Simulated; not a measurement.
# CsMo4As3, r2SCAN +U with spin-orbit coupling: a self-consistent calculation at fixed positions

Program: an electronic-structure code (development build), plane waves with its own PAW datasets. The cell is a known structure type with other elements put in, at an estimated volume. It was generated, and needn't be a real material.

## Input

Lengths are in Å, energies in eV and positions fractional. Keys for the starting density, mixing and convergence are left out.

```yaml
crystal:
  lattice:
    - [4.27623, 0.0, 0.0]
    - [0.0, 4.27623, 0.0]
    - [0.0, 0.0, 10.817208]
  atoms:
    - { symbol: Cs, position: [0.0, 0.0, 0.5] }
    - { symbol: Mo, position: [0.0, 0.5, 0.15487], spin: 2, spin_axis: [0.0, 0.0, 1.0] }
    - { symbol: Mo, position: [0.5, 0.0, 0.15487], spin: -2, spin_axis: [0.0, 0.0, 1.0] }
    - { symbol: Mo, position: [0.0, 0.5, 0.84513], spin: 2, spin_axis: [0.0, 0.0, 1.0] }
    - { symbol: Mo, position: [0.5, 0.0, 0.84513], spin: -2, spin_axis: [0.0, 0.0, 1.0] }
    - { symbol: As, position: [0.5, 0.5, 0.28373] }
    - { symbol: As, position: [0.5, 0.5, 0.71627] }
    - { symbol: As, position: [0.0, 0.0, 0.0] }
kpoints:
  mp_grid: { grid: [4, 4, 2], shift: [0.0, 0.0, 0.5] }
magnetization:
  noncollinear: true
  spin_orbit: true
scf:
  occupations: { method: fermi_dirac }
hamiltonian:
  pseudopotentials: { kind: paw_fr }
  xc: r2scan
  hubbard:
    projectors: all-electron-ortho-atomic
    sites: [{ species: Mo, l: d, u_eff: 2.92 }]
basis:
  ecutwfc: 500
```

## Result

- Free energy: -40093.5675 eV per cell, -5011.6959 eV per atom (its zero depends on the PAW datasets)
- Energy extrapolated to zero smearing: -40093.4829 eV per cell
- Valence electrons: 110
- k-points at the start of the run: 6
- Spin: spinor wavefunctions
- Total spin moment of the cell: about (0.0, 0.0, 0.0) μB

Electrons near each atom are the smooth valence density's integral over a sphere (radii in Å: Cs 1.40, Mo 1.40, As 1.40). The spheres may overlap, only waves up to 11 Å⁻¹ are summed, and the values aren't ionic charges. The spin moments are the program's own, under a smooth weight round each atom that overlaps its neighbours', so an atom can show some of a neighbour's spin and they needn't add up to the total.

| Atom | Electrons | Spin moment (x, y, z), μB |
|---|---|---|
| Cs 1 | 6.70 | 0.00, 0.00, 0.00 |
| Mo 2 | 12.57 | 0.00, 0.00, 2.25 |
| Mo 3 | 12.57 | 0.00, 0.00, -2.25 |
| Mo 4 | 12.57 | 0.00, 0.00, 2.25 |
| Mo 5 | 12.57 | 0.00, 0.00, -2.25 |
| As 6 | 14.39 | 0.00, 0.00, 0.00 |
| As 7 | 14.39 | 0.00, 0.00, 0.00 |
| As 8 | 14.43 | 0.00, 0.00, 0.00 |

Eigenvalues of the Hubbard occupation matrices (spin and orbital together):

- Mo 2 4d: 0.13 0.15 0.18 0.20 0.26 0.77 0.81 0.86 0.89 0.91
- Mo 3 4d: 0.13 0.15 0.18 0.20 0.26 0.77 0.81 0.86 0.89 0.91
- Mo 4 4d: 0.13 0.15 0.18 0.20 0.26 0.77 0.81 0.86 0.89 0.91
- Mo 5 4d: 0.13 0.15 0.18 0.20 0.26 0.77 0.81 0.86 0.89 0.91

Long-wave Fourier components of the smooth valence density, as its integral over the cell times exp(-iG·r), in electrons:

| h k l | d, Å | Re | Im |
|---|---|---|---|
| 0 0 1 | 10.817 | 30.1 | 0.00 |
| 0 0 2 | 5.409 | -21.6 | 0.00 |
| 0 1 0 | 4.276 | -7.22 | 0.00 |
| 1 0 0 | 4.276 | -7.22 | 0.00 |
| 0 1 1 | 3.977 | 12.1 | 0.00 |
| 0 1 -1 | 3.977 | 12.1 | 0.00 |
| 1 0 1 | 3.977 | 12.1 | 0.00 |
| 1 0 -1 | 3.977 | 12.1 | 0.00 |
| 0 0 3 | 3.606 | -14.9 | 0.00 |
| 0 1 2 | 3.354 | 34.2 | 0.00 |
| 0 1 -2 | 3.354 | 34.2 | 0.00 |
| 1 0 2 | 3.354 | 34.2 | 0.00 |
| 1 0 -2 | 3.354 | 34.2 | 0.00 |
| 1 1 0 | 3.024 | 2.38 | 0.00 |

This state isn't known to be the ground state.
